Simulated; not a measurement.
# Sn4Nb10Si2, a composed functional: a self-consistent calculation at fixed positions

Program: an electronic-structure code (development build), plane waves with its own PAW datasets. The cell matches entry 1528586 of the Crystallography Open Database, at 1.037 times its volume per atom.

## Input

Lengths are in Å, energies in eV and positions fractional. Keys for the starting density, mixing and convergence are left out.

```yaml
crystal:
  lattice:
    - [-5.33494023, 5.33494023, 2.60041011]
    - [5.33494023, -5.33494023, 2.60041011]
    - [5.33494023, 5.33494023, -2.60041011]
  atoms:
    - { symbol: Sn, position: [0.6683, 0.1683, 0.8366] }
    - { symbol: Sn, position: [0.1683, 0.3317, 0.5] }
    - { symbol: Sn, position: [0.3317, 0.8317, 0.1634] }
    - { symbol: Sn, position: [0.8317, 0.6683, 0.5] }
    - { symbol: Nb, position: [0.21346, 0.07038, 0.28384] }
    - { symbol: Nb, position: [0.07038, 0.78654, 0.85692] }
    - { symbol: Nb, position: [0.78654, 0.92962, 0.71616] }
    - { symbol: Nb, position: [0.92962, 0.21346, 0.14308] }
    - { symbol: Nb, position: [0.28654, 0.57038, 0.85692] }
    - { symbol: Nb, position: [0.42962, 0.28654, 0.71616] }
    - { symbol: Nb, position: [0.71346, 0.42962, 0.14308] }
    - { symbol: Nb, position: [0.57038, 0.71346, 0.28384] }
    - { symbol: Nb, position: [0.75, 0.25, 0.5] }
    - { symbol: Nb, position: [0.25, 0.75, 0.5] }
    - { symbol: Si, position: [0.25, 0.25, 0.0] }
    - { symbol: Si, position: [0.75, 0.75, 0.0] }
kpoints:
  mp_grid: { grid: [4, 4, 3], shift: [0.0, 0.0, 0.0] }
magnetization:
  spin_polarized: false
scf:
  occupations: { method: fermi_dirac }
  lower_state_search: "off"
hamiltonian:
  pseudopotentials: { kind: paw }
  xc: { exchange: { rpbe: 0.2, pbe: 0.8 }, correlation: lyp }
basis:
  ecutwfc: 420
```

## Result

- Free energy: -70882.8029 eV per cell, -4430.1752 eV per atom (its zero depends on the PAW datasets)
- Energy extrapolated to zero smearing: -70882.6275 eV per cell
- Valence electrons: 194
- k-points at the start of the run: 17
- Spin: not polarised

Electrons near each atom are the smooth valence density's integral over a sphere (radii in Å: Sn 1.40, Nb 1.40, Si 1.40). The spheres may overlap, only waves up to 11 Å⁻¹ are summed, and the values aren't ionic charges.

| Atom | Electrons |
|---|---|
| Sn 1 | 12.65 |
| Sn 2 | 12.65 |
| Sn 3 | 12.65 |
| Sn 4 | 12.65 |
| Nb 5 | 11.33 |
| Nb 6 | 11.33 |
| Nb 7 | 11.33 |
| Nb 8 | 11.33 |
| Nb 9 | 11.33 |
| Nb 10 | 11.33 |
| Nb 11 | 11.33 |
| Nb 12 | 11.33 |
| Nb 13 | 11.50 |
| Nb 14 | 11.50 |
| Si 15 | 3.76 |
| Si 16 | 3.76 |

Long-wave Fourier components of the smooth valence density, as its integral over the cell times exp(-iG·r), in electrons:

| h k l | d, Å | Re | Im |
|---|---|---|---|
| 0 0 1 | 7.545 | -9.72 | 0.00 |
| 1 -1 0 | 7.545 | -9.72 | 0.00 |
| 1 -1 1 | 5.335 | -8.47 | 0.00 |
| 1 -1 -1 | 5.335 | -8.47 | 0.00 |
| 0 0 2 | 3.772 | -7.53 | 0.00 |
| 2 -2 0 | 3.772 | -7.53 | 0.00 |
| 0 1 1 | 3.516 | 9.71 | 0.00 |
| 0 1 -2 | 3.516 | -9.71 | 0.00 |
| 1 0 1 | 3.516 | -9.71 | 0.00 |
| 1 0 -2 | 3.516 | 9.71 | 0.00 |
| 1 -2 0 | 3.516 | -9.71 | 0.00 |
| 1 -2 1 | 3.516 | 9.71 | 0.00 |
| 2 -1 0 | 3.516 | 9.71 | 0.00 |
| 2 -1 -1 | 3.516 | -9.71 | 0.00 |

This state isn't known to be the ground state.
